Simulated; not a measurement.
# Na5ReO6, r2SCAN: a self-consistent calculation at fixed positions

Program: an electronic-structure code (development build), plane waves with its own PAW datasets. The cell is strained, with displaced atoms. It was generated, and needn't be a real material.

## Input

Lengths are in Å, energies in eV and positions fractional. Keys for the starting density, mixing and convergence are left out.

```yaml
crystal:
  lattice:
    - [2.949921, 4.365658, -0.010606]
    - [2.938897, -4.358477, 0.04456]
    - [2.050271, 0.035611, -5.320074]
  atoms:
    - { symbol: Na, position: [0.679493, 0.335666, 0.97489] }
    - { symbol: Na, position: [0.355777, 0.685369, 0.980968] }
    - { symbol: Na, position: [0.830783, 0.16419, 0.493897] }
    - { symbol: Na, position: [0.187813, 0.835517, 0.476691] }
    - { symbol: Na, position: [0.511222, 0.505116, 0.50354] }
    - { symbol: Re, position: [0.007817, 0.009404, 0.99707] }
    - { symbol: O, position: [0.659589, 0.91714, 0.212355] }
    - { symbol: O, position: [0.072503, 0.357488, 0.776529] }
    - { symbol: O, position: [0.357395, 0.062476, 0.800338] }
    - { symbol: O, position: [0.928023, 0.66409, 0.23554] }
    - { symbol: O, position: [0.809411, 0.797205, 0.80182] }
    - { symbol: O, position: [0.201432, 0.206675, 0.18524] }
kpoints:
  mp_grid: { grid: [4, 4, 4], shift: [0.0, 0.5, 0.0] }
magnetization:
  spin_polarized: false
scf:
  occupations: { method: fermi_dirac, width: 0.0128 }
  lower_state_search: "off"
hamiltonian:
  pseudopotentials: { kind: paw }
  xc: r2scan
basis:
  ecutwfc: 500
```

## Result

- Free energy: -21741.1182 eV per cell, -1811.7598 eV per atom (its zero depends on the PAW datasets)
- Energy extrapolated to zero smearing: -21741.1182 eV per cell
- Valence electrons: 96
- k-points at the start of the run: 32
- Spin: not polarised

Electrons near each atom are the smooth valence density's integral over a sphere (radii in Å: Na 1.40, Re 1.40, O 0.95). The spheres may overlap, only waves up to 11 Å⁻¹ are summed, and the values aren't ionic charges.

| Atom | Electrons |
|---|---|
| Na 1 | 8.72 |
| Na 2 | 8.75 |
| Na 3 | 8.49 |
| Na 4 | 8.51 |
| Na 5 | 8.57 |
| Re 6 | 15.28 |
| O 7 | 5.85 |
| O 8 | 5.79 |
| O 9 | 5.83 |
| O 10 | 5.79 |
| O 11 | 5.78 |
| O 12 | 5.82 |

Long-wave Fourier components of the smooth valence density, as the integral over the cell of the density times exp(-iG·r), in electrons:

| h k l | d, Å | Re | Im |
|---|---|---|---|
| 0 0 1 | 5.332 | 12.4 | 1.12 |
| 0 1 0 | 4.661 | 10.8 | 1.15 |
| 1 0 0 | 4.652 | 9.17 | 0.73 |
| 1 -1 0 | 4.362 | 9.30 | 0.50 |
| 1 0 1 | 4.199 | 6.71 | -2.40 |
| 0 1 1 | 4.166 | 10.7 | -2.82 |
| 1 -1 1 | 3.397 | 4.80 | -1.30 |
| 1 -1 -1 | 3.355 | 5.23 | 1.66 |
| 0 1 -1 | 3.089 | 0.35 | 0.83 |
| 1 0 -1 | 3.071 | 0.45 | 0.94 |
| 1 1 1 | 2.901 | -1.29 | -1.21 |
| 1 1 0 | 2.753 | 16.9 | -3.66 |
| 1 0 2 | 2.696 | -5.82 | -0.58 |
| 0 1 2 | 2.677 | -4.76 | -1.16 |

This state isn't known to be the ground state.
